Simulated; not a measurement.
# Na2Cd2, a composed functional: a self-consistent calculation at fixed positions

Program: an electronic-structure code (development build), plane waves with its own PAW datasets. The cell is a known structure type with other elements put in, then strained and with its atoms displaced. It was generated, and needn't be a real material.

## Input

Lengths are in Å, energies in eV and positions fractional. Keys for the starting density, mixing and convergence are left out.

```yaml
crystal:
  lattice:
    - [-0.007722, 3.685877, 3.678859]
    - [3.689656, -0.022825, 3.693962]
    - [3.683814, 3.695138, -0.016983]
  atoms:
    - { symbol: Na, position: [0.520875, 0.451092, 0.501015] }
    - { symbol: Cd, position: [0.784511, 0.722622, 0.731352] }
    - { symbol: Cd, position: [0.02391, 0.099592, 0.933405] }
    - { symbol: Na, position: [0.327887, 0.320113, 0.166908] }
kpoints:
  mp_grid: { grid: [4, 4, 4], shift: [0.5, 0.5, 0.5] }
magnetization:
  spin_polarized: false
scf:
  occupations: { method: fermi_dirac }
  lower_state_search: "off"
hamiltonian:
  pseudopotentials: { kind: paw }
  xc: { exchange: rpw86, correlation: pbe }
basis:
  ecutwfc: 420
```

## Result

- Free energy: -19594.0162 eV per cell, -4898.5041 eV per atom (its zero depends on the PAW datasets)
- Energy extrapolated to zero smearing: -19593.9932 eV per cell
- Valence electrons: 58
- k-points at the start of the run: 32
- Spin: not polarised

Electrons near each atom are the smooth valence density's integral over a sphere (radii in Å: Na 1.40, Cd 1.40). The spheres may overlap, only waves up to 11 Å⁻¹ are summed, and the values aren't ionic charges.

| Atom | Electrons |
|---|---|
| Na 1 | 8.32 |
| Cd 2 | 18.74 |
| Cd 3 | 18.74 |
| Na 4 | 8.31 |

Long-wave Fourier components of the smooth valence density, as its integral over the cell times exp(-iG·r), in electrons:

| h k l | d, Å | Re | Im |
|---|---|---|---|
| 0 1 0 | 4.284 | 0.07 | -2.55 |
| 0 0 1 | 4.275 | 9.17 | 16.2 |
| 1 0 0 | 4.261 | 8.56 | 7.77 |
| 1 1 1 | 4.249 | 11.9 | -16.2 |
| 1 0 1 | 3.702 | -0.53 | 4.31 |
| 1 1 0 | 3.695 | -1.56 | -2.96 |
| 0 1 1 | 3.691 | 0.00 | -5.92 |
| 0 1 -1 | 2.627 | 27.7 | -13.0 |
| 1 -1 0 | 2.618 | 33.8 | -2.00 |
| 1 0 -1 | 2.612 | 31.1 | -16.5 |
| 1 2 1 | 2.610 | 28.0 | -8.94 |
| 1 1 2 | 2.609 | 36.3 | 4.74 |
| 2 1 1 | 2.604 | 32.6 | -12.2 |
| 1 -1 1 | 2.239 | 6.78 | 15.6 |

This state isn't known to be the ground state.
